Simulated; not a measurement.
# Cs2Cu4F6, a composed functional: a self-consistent calculation at fixed positions

Program: an electronic-structure code (development build), plane waves with its own PAW datasets. The cell is a known structure type with other elements put in, then strained and with its atoms displaced. It was generated, and needn't be a real material.

## Input

Lengths are in Å, energies in eV and positions fractional. Keys for the starting density, mixing and convergence are left out.

```yaml
crystal:
  lattice:
    - [4.228963, 5.359919, -0.004322]
    - [4.290967, -5.409569, -0.005201]
    - [0.005504, -0.000407, -4.981259]
  atoms:
    - { symbol: Cs, position: [0.673896, 0.329229, 0.707614] }
    - { symbol: Cs, position: [0.334288, 0.701379, 0.253576] }
    - { symbol: Cu, position: [0.867296, 0.860013, 0.050691] }
    - { symbol: Cu, position: [0.152397, 0.121214, 0.492274] }
    - { symbol: Cu, position: [0.133624, 0.155966, 0.007363] }
    - { symbol: Cu, position: [0.877094, 0.882182, 0.513576] }
    - { symbol: F, position: [0.120473, 0.865162, 0.773016] }
    - { symbol: F, position: [0.863394, 0.118573, 0.25008] }
    - { symbol: F, position: [0.610733, 0.846582, 0.71291] }
    - { symbol: F, position: [0.382094, 0.165209, 0.270064] }
    - { symbol: F, position: [0.785604, 0.577865, 0.279086] }
    - { symbol: F, position: [0.164069, 0.39168, 0.742507] }
kpoints:
  mp_grid: { grid: [3, 3, 4], shift: [0.5, 0.0, 0.0] }
magnetization:
  spin_polarized: false
scf:
  occupations: { method: fermi_dirac }
  lower_state_search: "off"
hamiltonian:
  pseudopotentials: { kind: paw }
  xc:
    exchange: { pbe: { weight: 1.0, kappa: 0.656, mu: 0.1914 } }
    correlation: pbe
basis:
  ecutwfc: 420
```

## Result

- Free energy: -42557.1148 eV per cell, -3546.4262 eV per atom (its zero depends on the PAW datasets)
- Energy extrapolated to zero smearing: -42557.0640 eV per cell
- Valence electrons: 136
- k-points at the start of the run: 19
- Spin: not polarised

Electrons near each atom are the smooth valence density's integral over a sphere (radii in Å: Cs 1.40, Cu 1.40, F 0.96). The spheres may overlap, only waves up to 11 Å⁻¹ are summed, and the values aren't ionic charges.

| Atom | Electrons |
|---|---|
| Cs 1 | 6.68 |
| Cs 2 | 6.68 |
| Cu 3 | 18.42 |
| Cu 4 | 18.77 |
| Cu 5 | 18.46 |
| Cu 6 | 18.64 |
| F 7 | 6.64 |
| F 8 | 6.66 |
| F 9 | 6.64 |
| F 10 | 6.67 |
| F 11 | 6.62 |
| F 12 | 6.63 |

Long-wave Fourier components of the smooth valence density, as its integral over the cell times exp(-iG·r), in electrons:

| h k l | d, Å | Re | Im |
|---|---|---|---|
| 0 1 0 | 6.719 | 47.3 | -1.66 |
| 1 0 0 | 6.644 | 44.2 | -0.96 |
| 1 -1 0 | 5.385 | 64.9 | -1.45 |
| 0 0 1 | 4.981 | -5.36 | -5.78 |
| 1 1 0 | 4.260 | -7.44 | -1.95 |
| 0 1 1 | 4.005 | -5.47 | -4.06 |
| 0 1 -1 | 3.998 | -1.64 | 2.99 |
| 1 0 1 | 3.989 | 8.44 | -2.58 |
| 1 0 -1 | 3.982 | -2.89 | -0.52 |
| 1 -1 -1 | 3.657 | 4.87 | 10.2 |
| 1 -1 1 | 3.656 | -6.02 | -1.82 |
| 0 2 0 | 3.360 | -12.0 | 3.03 |
| 2 0 0 | 3.322 | -18.4 | -1.62 |
| 1 -2 0 | 3.322 | 40.9 | 2.67 |

This state isn't known to be the ground state.
